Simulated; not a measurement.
# TiSb, a composed functional: a self-consistent calculation at fixed positions

Program: an electronic-structure code (development build), plane waves with its own PAW datasets. The cell is a known structure type with other elements put in, at an estimated volume. It was generated, and needn't be a real material.

## Input

Lengths are in Å, energies in eV and positions fractional. Keys for the starting density, mixing and convergence are left out.

```yaml
crystal:
  lattice:
    - [3.41670148, 0.0, 0.0]
    - [0.0, 3.41670148, 0.0]
    - [0.0, 0.0, 3.41670148]
  atoms:
    - { symbol: Ti, position: [0.0, 0.0, 0.0], spin: 0.7 }
    - { symbol: Sb, position: [0.5, 0.5, 0.5], spin: 0.0 }
  symmetry: { detect: false, time_reversal: true }
kpoints:
  mp_grid: { grid: [3, 3, 3], shift: [0, 0, 0] }
magnetization:
  spin_polarized: true
scf:
  occupations: { method: fermi_dirac }
hamiltonian:
  pseudopotentials: { kind: paw }
  xc: { exchange: pbesol, correlation: pbesol, exx: { coeff: 0.139 } }
basis:
  ecutwfc: 420
```

## Result

The hybrid ran on the mesh above. Its free energy and density were then corrected to a 5×5×5 mesh, by adding the change that a PBEsol run showed between the two meshes.

- Free energy: -8900.2065 eV per cell, -4450.1032 eV per atom (its zero depends on the PAW datasets)
- Valence electrons: 27
- k-points at the start of the run: 14
- Spin: collinear
- Total spin moment of the cell: about 0.2 μB

Electrons near each atom are the smooth valence density's integral over a sphere (radii in Å: Ti 1.40, Sb 1.40). The spheres may overlap, only waves up to 11 Å⁻¹ are summed, and the values aren't ionic charges. The spin moments are the program's own, from other spheres that don't overlap.

| Atom | Electrons | Spin moment, μB |
|---|---|---|
| Ti 1 | 10.76 | 0.16 |
| Sb 2 | 13.29 | 0.04 |

Long-wave Fourier components of the smooth valence density, as its integral over the cell times exp(-iG·r), in electrons:

| h k l | d, Å | Re | Im |
|---|---|---|---|
| 0 0 1 | 3.417 | -1.84 | 0.00 |
| 0 1 0 | 3.417 | -1.84 | 0.00 |
| 1 0 0 | 3.417 | -1.84 | 0.00 |
| 0 1 1 | 2.416 | 13.2 | 0.00 |
| 0 1 -1 | 2.416 | 13.2 | 0.00 |
| 1 0 1 | 2.416 | 13.2 | 0.00 |
| 1 0 -1 | 2.416 | 13.2 | 0.00 |
| 1 1 0 | 2.416 | 13.2 | 0.00 |
| 1 -1 0 | 2.416 | 13.2 | 0.00 |
| 1 1 1 | 1.973 | -1.01 | 0.00 |
| 1 1 -1 | 1.973 | -1.01 | 0.00 |
| 1 -1 1 | 1.973 | -1.01 | 0.00 |
| 1 -1 -1 | 1.973 | -1.01 | 0.00 |
| 0 0 2 | 1.708 | 8.61 | 0.00 |

This state isn't known to be the ground state.
